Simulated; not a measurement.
# Cr2Sb2, r2SCAN: a self-consistent calculation at fixed positions

Program: an electronic-structure code (development build), plane waves with its own PAW datasets. The cell matches entry 9008889 of the Crystallography Open Database, at 0.992 times its volume per atom.

## Input

Lengths are in Å, energies in eV and positions fractional. Keys for the starting density, mixing and convergence are left out.

```yaml
crystal:
  lattice:
    - [2.048806, 3.548634, 0.0]
    - [-2.048806, 3.548634, 0.0]
    - [0.0, 0.0, 5.426245]
  atoms:
    - { symbol: Cr, position: [0.0, 0.0, 0.0] }
    - { symbol: Cr, position: [0.0, 0.0, 0.5] }
    - { symbol: Sb, position: [0.33333, 0.33334, 0.25] }
    - { symbol: Sb, position: [0.66666, 0.66667, 0.75] }
kpoints:
  mp_grid: { grid: [5, 5, 4], shift: [0.0, 0.0, 0.5] }
magnetization:
  spin_polarized: false
scf:
  occupations: { method: fermi_dirac }
  lower_state_search: "off"
hamiltonian:
  pseudopotentials: { kind: paw }
  xc: r2scan
basis:
  ecutwfc: 500
```

## Result

- Free energy: -19761.5774 eV per cell, -4940.3943 eV per atom (its zero depends on the PAW datasets)
- Energy extrapolated to zero smearing: -19761.4549 eV per cell
- Valence electrons: 58
- k-points at the start of the run: 10
- Spin: not polarised

Electrons near each atom are the smooth valence density's integral over a sphere (radii in Å: Cr 1.40, Sb 1.40). The spheres may overlap, only waves up to 11 Å⁻¹ are summed, and the values aren't ionic charges.

| Atom | Electrons |
|---|---|
| Cr 1 | 13.38 |
| Cr 2 | 13.38 |
| Sb 3 | 13.24 |
| Sb 4 | 13.24 |

Long-wave Fourier components of the smooth valence density, as its integral over the cell times exp(-iG·r), in electrons:

| h k l | d, Å | Re | Im |
|---|---|---|---|
| 1 1 0 | 3.549 | 10.7 | 0.00 |
| 0 1 0 | 3.549 | 10.7 | 0.00 |
| 1 0 0 | 3.549 | 10.7 | 0.00 |
| 1 1 1 | 2.970 | 15.2 | 0.00 |
| 1 1 -1 | 2.970 | -15.2 | 0.00 |
| 0 1 1 | 2.970 | -15.2 | 0.00 |
| 0 1 -1 | 2.970 | 15.2 | 0.00 |
| 1 0 1 | 2.970 | -15.2 | 0.00 |
| 1 0 -1 | 2.970 | 15.2 | 0.00 |
| 0 0 2 | 2.713 | 1.02 | 0.00 |
| 0 1 2 | 2.155 | 20.5 | 0.00 |
| 0 1 -2 | 2.155 | 20.5 | 0.00 |
| 1 0 2 | 2.155 | 20.5 | 0.00 |
| 1 0 -2 | 2.155 | 20.5 | 0.00 |

This state isn't known to be the ground state.
